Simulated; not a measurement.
# Se8Mn2Yb4, PBE: a self-consistent calculation at fixed positions

Program: an electronic-structure code (development build), plane waves with its own PAW datasets. The cell is a known structure type with other elements put in, then strained and with its atoms displaced. It was generated, and needn't be a real material.

## Input

Lengths are in Å, energies in eV and positions fractional. Keys for the starting density, mixing and convergence are left out.

```yaml
crystal:
  lattice:
    - [0.042646, 5.903678, 5.864129]
    - [5.923027, -0.024619, 5.931395]
    - [5.812544, 5.86046, 0.085864]
  atoms:
    - { symbol: Se, position: [0.411042, 0.363004, 0.328638] }
    - { symbol: Se, position: [0.392329, 0.875629, 0.847408] }
    - { symbol: Se, position: [0.37386, 0.357937, 0.891588] }
    - { symbol: Se, position: [0.916431, 0.372508, 0.880673] }
    - { symbol: Se, position: [0.825146, 0.415287, 0.385506] }
    - { symbol: Se, position: [0.856315, 0.901524, 0.89572] }
    - { symbol: Se, position: [0.37989, 0.901435, 0.367139] }
    - { symbol: Se, position: [0.865902, 0.860758, 0.441114] }
    - { symbol: Mn, position: [0.982017, 0.022131, 0.993462] }
    - { symbol: Mn, position: [0.242642, 0.278905, 0.223906] }
    - { symbol: Yb, position: [0.583822, 0.666236, 0.660429] }
    - { symbol: Yb, position: [0.186511, 0.61441, 0.614108] }
    - { symbol: Yb, position: [0.642017, 0.58433, 0.127732] }
    - { symbol: Yb, position: [0.66485, 0.137873, 0.606666] }
kpoints:
  mp_grid: { grid: [3, 3, 3], shift: [0.5, 0.0, 0.0] }
magnetization:
  spin_polarized: false
scf:
  occupations: { method: fermi_dirac }
  lower_state_search: "off"
hamiltonian:
  pseudopotentials: { kind: paw }
  xc: pbe
basis:
  ecutwfc: 420
```

## Result

- Free energy: -106739.9823 eV per cell, -7624.2844 eV per atom (its zero depends on the PAW datasets)
- Energy extrapolated to zero smearing: -106739.4457 eV per cell
- Valence electrons: 254
- k-points at the start of the run: 14
- Spin: not polarised

Electrons near each atom are the smooth valence density's integral over a sphere (radii in Å: Se 1.40, Mn 1.40, Yb 1.40). The spheres may overlap, only waves up to 11 Å⁻¹ are summed, and the values aren't ionic charges.

| Atom | Electrons |
|---|---|
| Se 1 | 15.05 |
| Se 2 | 15.19 |
| Se 3 | 15.18 |
| Se 4 | 15.07 |
| Se 5 | 15.13 |
| Se 6 | 15.03 |
| Se 7 | 14.97 |
| Se 8 | 15.06 |
| Mn 9 | 14.05 |
| Mn 10 | 14.25 |
| Yb 11 | 22.17 |
| Yb 12 | 21.96 |
| Yb 13 | 22.09 |
| Yb 14 | 22.08 |

Long-wave Fourier components of the smooth valence density, as its integral over the cell times exp(-iG·r), in electrons:

| h k l | d, Å | Re | Im |
|---|---|---|---|
| 0 1 0 | 6.850 | -18.7 | 10.3 |
| 1 1 1 | 6.812 | -19.3 | -14.2 |
| 1 0 0 | 6.746 | -27.5 | 19.9 |
| 0 0 1 | 6.680 | -13.4 | 18.9 |
| 1 0 1 | 5.894 | 8.46 | -1.05 |
| 1 1 0 | 5.853 | 8.87 | -0.26 |
| 0 1 1 | 5.845 | -18.2 | -0.70 |
| 1 2 1 | 4.191 | 26.6 | 20.6 |
| 1 -1 0 | 4.175 | 23.2 | 14.3 |
| 2 1 1 | 4.160 | 23.9 | -7.85 |
| 0 1 -1 | 4.146 | 25.5 | -23.4 |
| 1 1 2 | 4.126 | 28.9 | 8.46 |
| 1 0 -1 | 4.083 | 22.6 | -4.18 |
| 1 -1 1 | 3.566 | 13.9 | -34.2 |

This state isn't known to be the ground state.
